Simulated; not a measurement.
# Na6S8Sb2, a composed functional: a self-consistent calculation at fixed positions

Program: an electronic-structure code (development build), plane waves with its own PAW datasets. The cell is strained, with displaced atoms. It was generated, and needn't be a real material.

## Input

Lengths are in Å, energies in eV and positions fractional. Keys for the starting density, mixing and convergence are left out.

```yaml
crystal:
  lattice:
    - [7.253584, 0.013811, 0.013901]
    - [0.013811, 7.265764, 0.002348]
    - [0.014142, 0.002389, 7.408263]
  atoms:
    - { symbol: Na, position: [0.998941, 0.501986, 0.066206] }
    - { symbol: Na, position: [0.502287, 0.001498, 0.94185] }
    - { symbol: Na, position: [0.49787, 0.001631, 0.439891] }
    - { symbol: Na, position: [0.992708, 0.511471, 0.561963] }
    - { symbol: Na, position: [0.009268, 0.997506, 0.49483] }
    - { symbol: Na, position: [0.494461, 0.499522, 0.001974] }
    - { symbol: S, position: [0.205548, 0.177701, 0.179633] }
    - { symbol: S, position: [0.173212, 0.794313, 0.814402] }
    - { symbol: S, position: [0.797429, 0.826154, 0.185246] }
    - { symbol: S, position: [0.820874, 0.203506, 0.813145] }
    - { symbol: S, position: [0.709789, 0.328623, 0.319584] }
    - { symbol: S, position: [0.667277, 0.70674, 0.688294] }
    - { symbol: S, position: [0.291613, 0.674059, 0.314521] }
    - { symbol: S, position: [0.322697, 0.296639, 0.682475] }
    - { symbol: Sb, position: [0.998409, 0.999945, 0.002707] }
    - { symbol: Sb, position: [0.497401, 0.498427, 0.505752] }
kpoints:
  mp_grid: { grid: [3, 3, 3], shift: [0.0, 0.5, 0.5] }
magnetization:
  spin_polarized: false
scf:
  occupations: { method: fermi_dirac }
  lower_state_search: "off"
hamiltonian:
  pseudopotentials: { kind: paw }
  xc: { exchange: r2scan, correlation: pbesol }
basis:
  ecutwfc: 500
```

## Result

- Free energy: -29243.8970 eV per cell, -1827.7436 eV per atom (its zero depends on the PAW datasets)
- Energy extrapolated to zero smearing: -29243.8970 eV per cell
- Valence electrons: 132
- k-points at the start of the run: 14
- Spin: not polarised

Electrons near each atom are the smooth valence density's integral over a sphere (radii in Å: Na 1.40, S 1.32, Sb 1.40). The spheres may overlap, only waves up to 11 Å⁻¹ are summed, and the values aren't ionic charges.

| Atom | Electrons |
|---|---|
| Na 1 | 8.19 |
| Na 2 | 8.18 |
| Na 3 | 8.18 |
| Na 4 | 8.18 |
| Na 5 | 8.15 |
| Na 6 | 8.15 |
| S 7 | 5.33 |
| S 8 | 5.32 |
| S 9 | 5.35 |
| S 10 | 5.31 |
| S 11 | 5.31 |
| S 12 | 5.33 |
| S 13 | 5.31 |
| S 14 | 5.35 |
| Sb 15 | 13.16 |
| Sb 16 | 13.17 |

Long-wave Fourier components of the smooth valence density, as the integral over the cell of the density times exp(-iG·r), in electrons:

| h k l | d, Å | Re | Im |
|---|---|---|---|
| 0 0 1 | 7.408 | -0.06 | -0.24 |
| 0 1 0 | 7.266 | -0.14 | 0.56 |
| 1 0 0 | 7.253 | 0.09 | -0.49 |
| 1 0 1 | 5.193 | 13.4 | -1.01 |
| 0 1 1 | 5.189 | 13.8 | -0.81 |
| 0 1 -1 | 5.186 | 14.1 | 0.16 |
| 1 0 -1 | 5.173 | 13.8 | 1.64 |
| 1 1 0 | 5.143 | 12.9 | 0.93 |
| 1 -1 0 | 5.124 | 12.7 | -1.04 |
| 1 1 1 | 4.231 | -0.29 | 0.86 |
| 1 1 -1 | 4.219 | -0.09 | 0.22 |
| 1 -1 1 | 4.218 | 0.26 | 1.78 |
| 1 -1 -1 | 4.210 | 0.33 | 1.45 |
| 0 0 2 | 3.704 | 35.6 | -1.48 |

This state isn't known to be the ground state.
